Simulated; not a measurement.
# F6MnCs, HSE06: a self-consistent calculation at fixed positions

Program: an electronic-structure code (development build), plane waves with its own PAW datasets. The cell is a known structure type with other elements put in, at an estimated volume. It was generated, and needn't be a real material.

## Input

Lengths are in Å, energies in eV and positions fractional. Keys for the starting density, mixing and convergence are left out.

```yaml
crystal:
  lattice:
    - [3.875408, 2.237472, 2.678024]
    - [-3.875408, 2.237472, 2.678024]
    - [0.0, -4.474934, 2.678024]
  atoms:
    - { symbol: F, position: [0.1926, 0.9201, 0.2905] }
    - { symbol: F, position: [0.2905, 0.1926, 0.9201] }
    - { symbol: F, position: [0.9201, 0.2905, 0.1926] }
    - { symbol: F, position: [0.8074, 0.0799, 0.7095] }
    - { symbol: F, position: [0.7095, 0.8074, 0.0799] }
    - { symbol: F, position: [0.0799, 0.7095, 0.8074] }
    - { symbol: Mn, position: [0.0, 0.0, 0.0] }
    - { symbol: Cs, position: [0.5, 0.5, 0.5] }
kpoints:
  mp_grid: { grid: [2, 2, 2], shift: [0, 0, 0] }
magnetization:
  spin_polarized: false
scf:
  occupations: { method: cold, width: 0.0384 }
hamiltonian:
  pseudopotentials: { kind: paw }
  xc: hse06
basis:
  ecutwfc: 420
```

## Result

The hybrid ran on the mesh above. Its free energy and density were then corrected to a 4×4×4 mesh, by adding the change that a PBE run showed between the two meshes.

- Free energy: -14419.7972 eV per cell, -1802.4746 eV per atom (its zero depends on the PAW datasets)
- Valence electrons: 66
- k-points at the start of the run: 4
- Spin: not polarised

Electrons near each atom are the smooth valence density's integral over a sphere (radii in Å: F 0.96, Mn 1.40, Cs 1.40). The spheres may overlap, only waves up to 11 Å⁻¹ are summed, and the values aren't ionic charges.

| Atom | Electrons |
|---|---|
| F 1 | 6.66 |
| F 2 | 6.66 |
| F 3 | 6.66 |
| F 4 | 6.66 |
| F 5 | 6.66 |
| F 6 | 6.66 |
| Mn 7 | 16.05 |
| Cs 8 | 6.69 |

Long-wave Fourier components of the smooth valence density, as its integral over the cell times exp(-iG·r), in electrons:

| h k l | d, Å | Re | Im |
|---|---|---|---|
| 0 0 1 | 5.151 | 19.3 | 0.00 |
| 0 1 0 | 5.151 | 19.3 | 0.00 |
| 1 0 0 | 5.151 | 19.3 | 0.00 |
| 0 1 -1 | 3.875 | 15.7 | 0.00 |
| 1 0 -1 | 3.875 | 15.7 | 0.00 |
| 1 -1 0 | 3.875 | 15.7 | 0.00 |
| 0 1 1 | 3.447 | 14.7 | 0.00 |
| 1 0 1 | 3.447 | 14.7 | 0.00 |
| 1 1 0 | 3.447 | 14.7 | 0.00 |
| 1 1 -1 | 3.097 | 12.5 | 0.00 |
| 1 -1 1 | 3.097 | 12.5 | 0.00 |
| 1 -1 -1 | 3.097 | 12.5 | 0.00 |
| 1 1 1 | 2.678 | -18.0 | 0.00 |
| 0 0 2 | 2.576 | 0.34 | 0.00 |

This state isn't known to be the ground state.
